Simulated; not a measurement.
# NC2H5, r2SCAN: a self-consistent calculation at fixed positions

Program: an electronic-structure code (development build), plane waves with its own PAW datasets. The system is an isolated atom, molecule or cluster in a periodic box.

## Input

Lengths are in Å, energies in eV and positions fractional. Keys for the starting density, mixing and convergence are left out.

```yaml
crystal:
  lattice:
    - [14.244645, 0.0, 0.0]
    - [0.0, 13.583095, 0.0]
    - [0.0, 0.0, 15.344642]
  atoms:
    - { symbol: "N", position: [0.523470234, 0.489284073, 0.597122759] }
    - { symbol: C, position: [0.484972843, 0.48432264, 0.512256597] }
    - { symbol: C, position: [0.520483132, 0.531790828, 0.440765318] }
    - { symbol: H, position: [0.520644571, 0.556438835, 0.615615013] }
    - { symbol: H, position: [0.585932112, 0.458459646, 0.586006055] }
    - { symbol: H, position: [0.414067888, 0.434234602, 0.498738529] }
    - { symbol: H, position: [0.488583806, 0.522063179, 0.384384987] }
    - { symbol: H, position: [0.579724907, 0.565765398, 0.466718036] }
kpoints:
  mp_grid: { grid: [1, 1, 1], shift: [0.0, 0.0, 0.0] }
magnetization:
  spin_polarized: false
scf:
  occupations: { method: fermi_dirac }
  lower_state_search: "off"
hamiltonian:
  pseudopotentials: { kind: paw }
  xc: r2scan
basis:
  ecutwfc: 500
```

## Result

- Free energy: -966.6190 eV per cell, -120.8274 eV per atom (its zero depends on the PAW datasets)
- Energy extrapolated to zero smearing: -966.6190 eV per cell
- Valence electrons: 18
- k-points at the start of the run: 1
- Spin: not polarised

Electrons near each atom are the smooth valence density's integral over a sphere (radii in Å: N 1.02, C 1.06, H 0.66). The spheres may overlap, only waves up to 11 Å⁻¹ are summed, and the values aren't ionic charges.

| Atom | Electrons |
|---|---|
| N 1 | 5.63 |
| C 2 | 4.57 |
| C 3 | 4.69 |
| H 4 | 1.08 |
| H 5 | 1.00 |
| H 6 | 0.73 |
| H 7 | 1.00 |
| H 8 | 0.93 |

Long-wave Fourier components of the smooth valence density, as its integral over the cell times exp(-iG·r), in electrons:

| h k l | d, Å | Re | Im |
|---|---|---|---|
| 0 0 1 | 15.345 | -15.8 | 2.00 |
| 1 0 0 | 14.245 | -17.1 | 1.31 |
| 0 1 0 | 13.583 | -17.2 | 0.22 |
| 1 0 1 | 10.440 | 14.6 | -2.95 |
| 1 0 -1 | 10.440 | 15.5 | 0.87 |
| 0 1 1 | 10.171 | 15.7 | -2.14 |
| 0 1 -1 | 10.171 | 14.5 | 1.79 |
| 1 1 0 | 9.830 | 16.0 | -1.50 |
| 1 -1 0 | 9.830 | 16.7 | -1.01 |
| 1 1 1 | 8.277 | -14.2 | 3.18 |
| 1 1 -1 | 8.277 | -13.8 | -0.80 |
| 1 -1 1 | 8.277 | -13.7 | 2.57 |
| 1 -1 -1 | 8.277 | -15.7 | -0.96 |
| 0 0 2 | 7.672 | 10.3 | -2.83 |

This state isn't known to be the ground state.
